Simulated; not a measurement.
# Br8Au2Cs2, a composed functional: a self-consistent calculation at fixed positions

Program: an electronic-structure code (development build), plane waves with its own PAW datasets. The cell is a known structure type with other elements put in, then strained and with its atoms displaced. It was generated, and needn't be a real material.

## Input

Lengths are in Å, energies in eV and positions fractional. Keys for the starting density, mixing and convergence are left out.

```yaml
crystal:
  lattice:
    - [6.214929, 0.117284, 6.587601]
    - [0.015567, 6.394565, 0.098975]
    - [-3.556963, 0.091482, 6.406616]
  atoms:
    - { symbol: Br, position: [0.074243, 0.912794, 0.266528] }
    - { symbol: Br, position: [0.357833, 0.505554, 0.241976] }
    - { symbol: Br, position: [0.842891, 0.077949, 0.712974] }
    - { symbol: Br, position: [0.607476, 0.540819, 0.749226] }
    - { symbol: Br, position: [0.183031, 0.288889, 0.896255] }
    - { symbol: Br, position: [0.374227, 0.83208, 0.61258] }
    - { symbol: Br, position: [0.855979, 0.742905, 0.131933] }
    - { symbol: Br, position: [0.687488, 0.217309, 0.362649] }
    - { symbol: Au, position: [0.029928, 0.035966, 0.009198] }
    - { symbol: Au, position: [0.493303, 0.466239, 0.499575] }
    - { symbol: Cs, position: [0.984129, 0.487692, 0.515416] }
    - { symbol: Cs, position: [0.508069, 0.000457, 0.992498] }
kpoints:
  mp_grid: { grid: [2, 3, 3], shift: [0.0, 0.5, 0.0] }
magnetization:
  spin_polarized: false
scf:
  occupations: { method: methfessel_paxton, width: 0.0905 }
  lower_state_search: "off"
hamiltonian:
  pseudopotentials: { kind: paw }
  xc: { exchange: pbe, correlation: vwn5 }
basis:
  ecutwfc: 420
```

## Result

- Free energy: -60546.8514 eV per cell, -5045.5709 eV per atom (its zero depends on the PAW datasets)
- Energy extrapolated to zero smearing: -60546.8514 eV per cell
- Valence electrons: 112
- k-points at the start of the run: 10
- Spin: not polarised

Electrons near each atom are the smooth valence density's integral over a sphere (radii in Å: Br 1.40, Au 1.40, Cs 1.40). The spheres may overlap, only waves up to 11 Å⁻¹ are summed, and the values aren't ionic charges.

| Atom | Electrons |
|---|---|
| Br 1 | 6.44 |
| Br 2 | 6.09 |
| Br 3 | 6.09 |
| Br 4 | 6.16 |
| Br 5 | 6.47 |
| Br 6 | 6.04 |
| Br 7 | 6.13 |
| Br 8 | 6.17 |
| Au 9 | 18.30 |
| Au 10 | 17.89 |
| Cs 11 | 6.74 |
| Cs 12 | 6.73 |

Long-wave Fourier components of the smooth valence density, as its integral over the cell times exp(-iG·r), in electrons:

| h k l | d, Å | Re | Im |
|---|---|---|---|
| 1 0 0 | 8.630 | -0.52 | -0.84 |
| 0 0 1 | 6.983 | -1.43 | -1.47 |
| 1 0 1 | 6.469 | 24.6 | -10.9 |
| 0 1 0 | 6.392 | 1.08 | -6.36 |
| 1 1 0 | 5.185 | 30.6 | -0.39 |
| 1 -1 0 | 5.090 | 28.2 | 1.21 |
| 1 0 -1 | 4.769 | 27.8 | 0.08 |
| 0 1 1 | 4.757 | 39.2 | -0.64 |
| 0 1 -1 | 4.674 | 31.7 | 0.34 |
| 1 1 1 | 4.619 | 0.81 | -10.5 |
| 1 -1 1 | 4.478 | 3.32 | 0.75 |
| 2 0 0 | 4.315 | 31.8 | -0.63 |
| 2 0 1 | 4.298 | -1.17 | -10.8 |
| 1 -1 -1 | 3.825 | 17.4 | 4.38 |

This state isn't known to be the ground state.
